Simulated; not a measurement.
# I2Li2O4H8, PBE: a self-consistent calculation at fixed positions

Program: an electronic-structure code (development build), plane waves with its own PAW datasets. The cell is disordered. It was generated, and needn't be a real material.

## Input

Lengths are in Å, energies in eV and positions fractional. Keys for the starting density, mixing and convergence are left out.

```yaml
crystal:
  lattice:
    - [6.502245, -0.435121, -1.391923]
    - [0.159424, 5.277393, -0.592233]
    - [0.341964, -1.221588, 6.236758]
  atoms:
    - { symbol: I, position: [0.673367, 0.040692, 0.23845] }
    - { symbol: I, position: [0.052551, 0.347606, 0.091055] }
    - { symbol: Li, position: [0.456319, 0.896956, 0.683411] }
    - { symbol: Li, position: [0.976431, 0.782452, 0.555982] }
    - { symbol: O, position: [0.052503, 0.809422, 0.986847] }
    - { symbol: O, position: [0.23477, 0.026183, 0.3433] }
    - { symbol: O, position: [0.711408, 0.605084, 0.87606] }
    - { symbol: O, position: [0.400525, 0.408645, 0.397331] }
    - { symbol: H, position: [0.631013, 0.596262, 0.297846] }
    - { symbol: H, position: [0.430704, 0.686021, 0.96907] }
    - { symbol: H, position: [0.880512, 0.23985, 0.687675] }
    - { symbol: H, position: [0.80606, 0.957716, 0.875861] }
    - { symbol: H, position: [0.24318, 0.504169, 0.636616] }
    - { symbol: H, position: [0.217948, 0.265311, 0.746854] }
    - { symbol: H, position: [0.311038, 0.003475, 0.054979] }
    - { symbol: H, position: [0.714143, 0.239642, 0.855618] }
kpoints:
  mp_grid: { grid: [3, 4, 3], shift: [0.5, 0.0, 0.0] }
magnetization:
  spin_polarized: false
scf:
  occupations: { method: fermi_dirac }
  lower_state_search: "off"
hamiltonian:
  pseudopotentials: { kind: paw }
  xc: pbe
basis:
  ecutwfc: 420
```

## Result

- Free energy: -17806.0917 eV per cell, -1112.8807 eV per atom (its zero depends on the PAW datasets)
- Energy extrapolated to zero smearing: -17805.9343 eV per cell
- Valence electrons: 72
- k-points at the start of the run: 19
- Spin: not polarised

Electrons near each atom are the smooth valence density's integral over a sphere (radii in Å: I 1.40, Li 1.40, O 0.95, H 0.66). The spheres may overlap, only waves up to 11 Å⁻¹ are summed, and the values aren't ionic charges.

| Atom | Electrons |
|---|---|
| I 1 | 14.82 |
| I 2 | 14.76 |
| Li 3 | 2.28 |
| Li 4 | 2.25 |
| O 5 | 5.25 |
| O 6 | 5.24 |
| O 7 | 5.25 |
| O 8 | 5.22 |
| H 9 | 0.45 |
| H 10 | 0.42 |
| H 11 | 0.45 |
| H 12 | 0.45 |
| H 13 | 0.44 |
| H 14 | 0.47 |
| H 15 | 0.41 |
| H 16 | 0.45 |

Long-wave Fourier components of the smooth valence density, as its integral over the cell times exp(-iG·r), in electrons:

| h k l | d, Å | Re | Im |
|---|---|---|---|
| 1 0 0 | 6.588 | 6.39 | 2.76 |
| 0 0 1 | 6.006 | 13.6 | -20.3 |
| 0 1 0 | 5.063 | 5.83 | -7.56 |
| 1 0 -1 | 4.813 | 15.2 | 3.68 |
| 0 1 -1 | 4.622 | 8.60 | 10.0 |
| 1 0 1 | 4.139 | 14.5 | 5.72 |
| 1 -1 0 | 4.130 | -1.94 | 9.04 |
| 1 1 0 | 3.908 | -9.85 | 3.14 |
| 1 1 -1 | 3.902 | -15.8 | -12.5 |
| 1 -1 1 | 3.675 | 6.06 | 13.0 |
| 0 1 1 | 3.397 | -16.5 | -10.1 |
| 2 0 0 | 3.294 | -0.16 | -14.8 |
| 1 -1 -1 | 3.183 | -15.0 | 0.23 |
| 2 0 -1 | 3.090 | 15.9 | -15.3 |

This state isn't known to be the ground state.
